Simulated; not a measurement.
# BeCu, PBE: a self-consistent calculation at fixed positions

Program: an electronic-structure code (development build), plane waves with its own PAW datasets. The cell matches entry 9008807 of the Crystallography Open Database, at 1.004 times its volume per atom.

## Input

Lengths are in Å, energies in eV and positions fractional. Keys for the starting density, mixing and convergence are left out.

```yaml
crystal:
  lattice:
    - [2.701349, 0.0, 0.0]
    - [0.0, 2.701349, 0.0]
    - [0.0, 0.0, 2.701349]
  atoms:
    - { symbol: Be, position: [0.0, 0.0, 0.0] }
    - { symbol: Cu, position: [0.5, 0.5, 0.5] }
kpoints:
  mp_grid: { grid: [7, 7, 7], shift: [0.5, 0.5, 0.5] }
magnetization:
  spin_polarized: false
scf:
  occupations: { method: fermi_dirac }
  lower_state_search: "off"
hamiltonian:
  pseudopotentials: { kind: paw }
  xc: pbe
basis:
  ecutwfc: 420
```

## Result

- Free energy: -6718.1322 eV per cell, -3359.0661 eV per atom (its zero depends on the PAW datasets)
- Energy extrapolated to zero smearing: -6718.1214 eV per cell
- Valence electrons: 21
- k-points at the start of the run: 20
- Spin: not polarised

Electrons near each atom are the smooth valence density's integral over a sphere (radii in Å: Be 1.31, Cu 1.40). The spheres may overlap, only waves up to 11 Å⁻¹ are summed, and the values aren't ionic charges.

| Atom | Electrons |
|---|---|
| Be 1 | 2.17 |
| Cu 2 | 19.03 |

Long-wave Fourier components of the smooth valence density, as its integral over the cell times exp(-iG·r), in electrons:

| h k l | d, Å | Re | Im |
|---|---|---|---|
| 0 0 1 | 2.701 | -13.4 | 0.00 |
| 0 1 0 | 2.701 | -13.4 | 0.00 |
| 1 0 0 | 2.701 | -13.4 | 0.00 |
| 0 1 1 | 1.910 | 10.9 | 0.00 |
| 0 1 -1 | 1.910 | 10.9 | 0.00 |
| 1 0 1 | 1.910 | 10.9 | 0.00 |
| 1 0 -1 | 1.910 | 10.9 | 0.00 |
| 1 1 0 | 1.910 | 10.9 | 0.00 |
| 1 -1 0 | 1.910 | 10.9 | 0.00 |
| 1 1 1 | 1.560 | -9.02 | 0.00 |
| 1 1 -1 | 1.560 | -9.02 | 0.00 |
| 1 -1 1 | 1.560 | -9.02 | 0.00 |
| 1 -1 -1 | 1.560 | -9.02 | 0.00 |
| 0 0 2 | 1.351 | 7.44 | 0.00 |

This state isn't known to be the ground state.
